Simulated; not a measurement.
# K2Zn2Sb2, PBE: a self-consistent calculation at fixed positions

Program: an electronic-structure code (development build), plane waves with its own PAW datasets. The cell is strained, with displaced atoms. It was generated, and needn't be a real material.

## Input

Lengths are in Å, energies in eV and positions fractional. Keys for the starting density, mixing and convergence are left out.

```yaml
crystal:
  lattice:
    - [4.643669, 0.005466, -0.093295]
    - [-2.317101, 3.964403, 0.010908]
    - [-0.215771, -0.095444, 10.606685]
  atoms:
    - { symbol: K, position: [0.995841, 0.995304, 0.98815] }
    - { symbol: K, position: [0.9886, 0.968046, 0.496148] }
    - { symbol: Zn, position: [0.340262, 0.678263, 0.768109] }
    - { symbol: Zn, position: [0.655791, 0.303056, 0.246483] }
    - { symbol: Sb, position: [0.322017, 0.706273, 0.24231] }
    - { symbol: Sb, position: [0.69143, 0.37693, 0.727923] }
kpoints:
  mp_grid: { grid: [5, 5, 2], shift: [0.5, 0.5, 0.5] }
magnetization:
  spin_polarized: false
scf:
  occupations: { method: fermi_dirac }
  lower_state_search: "off"
hamiltonian:
  pseudopotentials: { kind: paw }
  xc: pbe
basis:
  ecutwfc: 420
```

## Result

- Free energy: -22684.6018 eV per cell, -3780.7670 eV per atom (its zero depends on the PAW datasets)
- Energy extrapolated to zero smearing: -22684.6011 eV per cell
- Valence electrons: 72
- k-points at the start of the run: 25
- Spin: not polarised

Electrons near each atom are the smooth valence density's integral over a sphere (radii in Å: K 1.40, Zn 1.40, Sb 1.40). The spheres may overlap, only waves up to 11 Å⁻¹ are summed, and the values aren't ionic charges.

| Atom | Electrons |
|---|---|
| K 1 | 7.82 |
| K 2 | 7.84 |
| Zn 3 | 11.14 |
| Zn 4 | 11.24 |
| Sb 5 | 13.20 |
| Sb 6 | 13.17 |

Long-wave Fourier components of the smooth valence density, as the integral over the cell of the density times exp(-iG·r), in electrons:

| h k l | d, Å | Re | Im |
|---|---|---|---|
| 0 0 1 | 10.599 | 0.26 | 0.22 |
| 0 0 2 | 5.300 | -31.0 | -1.30 |
| 1 0 0 | 4.009 | -6.85 | 0.85 |
| 1 -1 0 | 4.003 | -10.9 | -3.13 |
| 0 1 0 | 3.967 | -5.79 | 3.91 |
| 1 0 -1 | 3.805 | 3.31 | -4.24 |
| 1 -1 -1 | 3.777 | -1.65 | -1.62 |
| 0 1 -1 | 3.737 | 0.27 | 6.52 |
| 1 -1 1 | 3.713 | 0.66 | 7.90 |
| 1 0 1 | 3.696 | -3.87 | -1.42 |
| 0 1 1 | 3.693 | 0.62 | -3.99 |
| 0 0 3 | 3.533 | -1.22 | 2.09 |
| 1 0 -2 | 3.267 | 24.2 | -1.12 |
| 1 -1 -2 | 3.234 | 34.7 | -0.85 |

This state isn't known to be the ground state.
